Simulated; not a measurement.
# RhNb, a composed functional: a self-consistent calculation at fixed positions

Program: an electronic-structure code (development build), plane waves with its own PAW datasets. The cell is a known structure type with other elements put in, at an estimated volume. It was generated, and needn't be a real material.

## Input

Lengths are in Å, energies in eV and positions fractional. Keys for the starting density, mixing and convergence are left out.

```yaml
crystal:
  lattice:
    - [2.874082, 0.0, 0.0]
    - [0.0, 2.874082, 0.0]
    - [0.0, 0.0, 3.758576]
  atoms:
    - { symbol: Rh, position: [0.0, 0.0, 0.0] }
    - { symbol: Nb, position: [0.5, 0.5, 0.5] }
kpoints:
  mp_grid: { grid: [4, 4, 3], shift: [0, 0, 0] }
magnetization:
  spin_polarized: false
scf:
  occupations: { method: gaussian, width: 0.1343 }
hamiltonian:
  pseudopotentials: { kind: paw }
  xc:
    exchange: pbe
    correlation: pbe
    exx: { coeff: 0.457, omega: 0.336 }
basis:
  ecutwfc: 420
```

## Result

The hybrid ran on the mesh above. Its free energy and density were then corrected to a 6×6×5 mesh, by adding the change that a PBE run showed between the two meshes.

- Free energy: -10963.7286 eV per cell, -5481.8643 eV per atom (its zero depends on the PAW datasets)
- Valence electrons: 30
- k-points at the start of the run: 12
- Spin: not polarised

Electrons near each atom are the smooth valence density's integral over a sphere (radii in Å: Rh 1.40, Nb 1.40). The spheres may overlap, only waves up to 11 Å⁻¹ are summed, and the values aren't ionic charges.

| Atom | Electrons |
|---|---|
| Rh 1 | 16.59 |
| Nb 2 | 11.38 |

Long-wave Fourier components of the smooth valence density, as its integral over the cell times exp(-iG·r), in electrons:

| h k l | d, Å | Re | Im |
|---|---|---|---|
| 0 0 1 | 3.759 | 4.24 | 0.00 |
| 0 1 0 | 2.874 | 3.99 | 0.00 |
| 1 0 0 | 2.874 | 3.99 | 0.00 |
| 0 1 1 | 2.283 | 12.6 | 0.00 |
| 0 1 -1 | 2.283 | 12.6 | 0.00 |
| 1 0 1 | 2.283 | 12.6 | 0.00 |
| 1 0 -1 | 2.283 | 12.6 | 0.00 |
| 1 1 0 | 2.032 | 10.5 | 0.00 |
| 1 -1 0 | 2.032 | 10.5 | 0.00 |
| 0 0 2 | 1.879 | 9.24 | 0.00 |
| 1 1 1 | 1.788 | 2.59 | 0.00 |
| 1 1 -1 | 1.788 | 2.59 | 0.00 |
| 1 -1 1 | 1.788 | 2.59 | 0.00 |
| 1 -1 -1 | 1.788 | 2.59 | 0.00 |

This state isn't known to be the ground state.
